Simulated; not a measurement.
# F6AgSn, PBE: a self-consistent calculation at fixed positions

Program: an electronic-structure code (development build), plane waves with its own PAW datasets. The cell is disordered. It was generated, and needn't be a real material.

## Input

Lengths are in Å, energies in eV and positions fractional. Keys for the starting density, mixing and convergence are left out.

```yaml
crystal:
  lattice:
    - [5.063121, -0.007411, -0.183317]
    - [-0.855281, 5.51256, 0.446442]
    - [-0.130994, 0.012438, 4.587219]
  atoms:
    - { symbol: F, position: [0.685827, 0.2358, 0.328739] }
    - { symbol: F, position: [0.051998, 0.14325, 0.266387] }
    - { symbol: F, position: [0.871783, 0.474375, 0.016567] }
    - { symbol: F, position: [0.456165, 0.509783, 0.255045] }
    - { symbol: F, position: [0.534217, 0.881613, 0.261583] }
    - { symbol: F, position: [0.642587, 0.745297, 0.888595] }
    - { symbol: Ag, position: [0.380846, 0.205631, 0.804587] }
    - { symbol: Sn, position: [0.067826, 0.687411, 0.510937] }
kpoints:
  mp_grid: { grid: [4, 3, 4], shift: [0.5, 0.5, 0.5] }
magnetization:
  spin_polarized: false
scf:
  occupations: { method: fermi_dirac }
  lower_state_search: "off"
hamiltonian:
  pseudopotentials: { kind: paw }
  xc: pbe
basis:
  ecutwfc: 420
```

## Result

- Free energy: -18452.0292 eV per cell, -2306.5036 eV per atom (its zero depends on the PAW datasets)
- Energy extrapolated to zero smearing: -18451.8884 eV per cell
- Valence electrons: 75
- k-points at the start of the run: 24
- Spin: not polarised

Electrons near each atom are the smooth valence density's integral over a sphere (radii in Å: F 0.96, Ag 1.40, Sn 1.40). The spheres may overlap, only waves up to 11 Å⁻¹ are summed, and the values aren't ionic charges.

| Atom | Electrons |
|---|---|
| F 1 | 6.43 |
| F 2 | 6.51 |
| F 3 | 6.51 |
| F 4 | 6.48 |
| F 5 | 6.46 |
| F 6 | 6.48 |
| Ag 7 | 17.60 |
| Sn 8 | 11.66 |

Long-wave Fourier components of the smooth valence density, as its integral over the cell times exp(-iG·r), in electrons:

| h k l | d, Å | Re | Im |
|---|---|---|---|
| 0 1 0 | 5.510 | -3.46 | -6.77 |
| 1 0 0 | 4.997 | -10.3 | -2.29 |
| 0 0 1 | 4.566 | 1.69 | -5.57 |
| 1 -1 0 | 4.019 | 1.31 | -11.3 |
| 0 1 1 | 3.658 | 1.00 | -5.22 |
| 1 0 -1 | 3.461 | -18.0 | 9.86 |
| 1 1 0 | 3.449 | -11.6 | 3.06 |
| 0 1 -1 | 3.389 | -4.60 | -7.44 |
| 1 0 1 | 3.287 | -0.08 | 1.76 |
| 1 -1 -1 | 3.176 | -7.61 | -5.21 |
| 1 -1 1 | 2.879 | 24.3 | 6.95 |
| 1 1 1 | 2.769 | -20.6 | -30.8 |
| 0 2 0 | 2.755 | -16.2 | -11.7 |
| 1 1 -1 | 2.735 | -2.98 | 5.44 |

This state isn't known to be the ground state.
